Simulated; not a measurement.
# ZrGaNi2, r2SCAN: a self-consistent calculation at fixed positions

Program: an electronic-structure code (development build), plane waves with its own PAW datasets. The cell is a slab in vacuum. It was generated, and needn't be a real material.

## Input

Lengths are in Å, energies in eV and positions fractional. Keys for the starting density, mixing and convergence are left out.

```yaml
crystal:
  lattice:
    - [4.187542, 0.0, 0.0]
    - [2.095899, 3.600103, 0.0]
    - [0.0, 0.0, 19.30538343]
  atoms:
    - { symbol: Zr, position: [0.825549, 0.776266, 0.55970831] }
    - { symbol: Ga, position: [0.15413, 0.13782, 0.4711602] }
    - { symbol: Ni, position: [0.465224, 0.452205, 0.52297751] }
    - { symbol: Ni, position: [0.813611, 0.766311, 0.4402917] }
kpoints:
  mp_grid: { grid: [5, 5, 1], shift: [0.0, 0.5, 0.0] }
magnetization:
  spin_polarized: false
scf:
  occupations: { method: fermi_dirac }
  lower_state_search: "off"
hamiltonian:
  pseudopotentials: { kind: paw }
  xc: r2scan
efield:
  axis: 3
  dipole_correction: true
  amplitude: 0.129
basis:
  ecutwfc: 500
```

## Result

- Free energy: -19674.2861 eV per cell, -4918.5715 eV per atom (its zero depends on the PAW datasets)
- Energy extrapolated to zero smearing: -19674.2400 eV per cell
- Valence electrons: 61
- k-points at the start of the run: 13
- Spin: not polarised

Electrons near each atom are the smooth valence density's integral over a sphere (radii in Å: Zr 1.40, Ga 1.40, Ni 1.38). The spheres may overlap, only waves up to 11 Å⁻¹ are summed, and the values aren't ionic charges.

| Atom | Electrons |
|---|---|
| Zr 1 | 10.20 |
| Ga 2 | 12.26 |
| Ni 3 | 17.89 |
| Ni 4 | 17.67 |

Long-wave Fourier components of the smooth valence density, as the integral over the cell of the density times exp(-iG·r), in electrons:

| h k l | d, Å | Re | Im |
|---|---|---|---|
| 0 0 1 | 19.305 | -57.9 | -2.03 |
| 0 0 2 | 9.653 | 49.3 | 3.84 |
| 0 0 3 | 6.435 | -37.2 | -5.15 |
| 0 0 4 | 4.826 | 23.7 | 5.65 |
| 0 0 5 | 3.861 | -11.0 | -5.12 |
| 1 1 0 | 3.621 | -8.20 | 9.03 |
| 1 0 0 | 3.619 | 0.04 | 8.34 |
| 0 1 0 | 3.600 | -5.13 | 9.52 |
| 1 1 1 | 3.559 | 5.28 | -3.26 |
| 1 1 -1 | 3.559 | 8.70 | -13.3 |
| 1 0 1 | 3.557 | 2.20 | -11.2 |
| 1 0 -1 | 3.557 | -1.20 | -3.05 |
| 0 1 1 | 3.539 | 7.35 | -11.5 |
| 0 1 -1 | 3.539 | 3.09 | -4.83 |

This state isn't known to be the ground state. Spin polarisation was switched off, and a magnetic state may lie much lower.
